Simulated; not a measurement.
# Se2U2, LDA with spin-orbit coupling: a self-consistent calculation at fixed positions

Program: an electronic-structure code (development build), plane waves with its own PAW datasets. The cell is a known structure type with other elements put in, at an estimated volume. It was generated, and needn't be a real material.

## Input

Lengths are in Å, energies in eV and positions fractional. Keys for the starting density, mixing and convergence are left out.

```yaml
crystal:
  lattice:
    - [2.894786, 2.894786, 5.789572]
    - [5.789572, 2.894786, 2.894786]
    - [2.894786, 5.789572, 2.894786]
  atoms:
    - { symbol: Se, position: [0.25, 0.25, 0.25] }
    - { symbol: Se, position: [0.75, 0.75, 0.75] }
    - { symbol: U, position: [0.0, 0.0, 0.0], spin: 2, spin_axis: [0.38786, -0.22085, 0.89487] }
    - { symbol: U, position: [0.5, 0.5, 0.5], spin: 2, spin_axis: [0.38786, -0.22085, 0.89487] }
kpoints:
  mp_grid: { grid: [5, 5, 5], shift: [0.0, 0.0, 0.0] }
magnetization:
  noncollinear: true
  spin_orbit: true
scf:
  occupations: { method: cold, width: 0.0985 }
hamiltonian:
  pseudopotentials: { kind: paw_fr }
  xc: lda
basis:
  ecutwfc: 420
```

## Result

- Free energy: -38359.8894 eV per cell, -9589.9723 eV per atom (its zero depends on the PAW datasets)
- Energy extrapolated to zero smearing: -38359.8923 eV per cell
- Valence electrons: 60
- k-points at the start of the run: 63
- Spin: spinor wavefunctions
- Total spin moment of the cell: about (2.3, -2.3, 2.3) μB

Electrons near each atom are the smooth valence density's integral over a sphere (radii in Å: Se 1.40, U 1.40). The spheres may overlap, only waves up to 11 Å⁻¹ are summed, and the values aren't ionic charges. The spin moments are the program's own, under a smooth weight round each atom that overlaps its neighbours', so an atom can show some of a neighbour's spin and they needn't add up to the total.

| Atom | Electrons | Spin moment (x, y, z), μB |
|---|---|---|
| Se 1 | 15.28 | 0.01, -0.01, 0.01 |
| Se 2 | 15.28 | 0.01, -0.01, 0.01 |
| U 3 | 10.87 | 0.83, -0.84, 0.84 |
| U 4 | 10.87 | 0.83, -0.84, 0.84 |

Long-wave Fourier components of the smooth valence density, as the integral over the cell of the density times exp(-iG·r), in electrons:

| h k l | d, Å | Re | Im |
|---|---|---|---|
| 1 0 1 | 3.343 | -10.3 | 0.00 |
| 0 1 1 | 3.343 | -10.3 | 0.00 |
| 1 1 0 | 3.343 | -10.3 | 0.00 |
| 2 2 2 | 3.343 | -10.3 | 0.00 |
| 1 1 2 | 2.895 | 31.6 | 0.00 |
| 2 1 1 | 2.895 | 31.6 | 0.00 |
| 1 2 1 | 2.895 | 31.6 | 0.00 |
| 0 1 -1 | 2.047 | 20.6 | 0.00 |
| 1 0 -1 | 2.047 | 20.6 | 0.00 |
| 1 -1 0 | 2.047 | 20.5 | 0.00 |
| 3 2 3 | 2.047 | 20.5 | 0.00 |
| 2 3 3 | 2.047 | 20.5 | 0.00 |
| 3 3 2 | 2.047 | 20.6 | 0.00 |
| 3 2 1 | 1.746 | -11.0 | 0.00 |

This state isn't known to be the ground state. An open f shell has many self-consistent states, and a run often ends in a higher one.
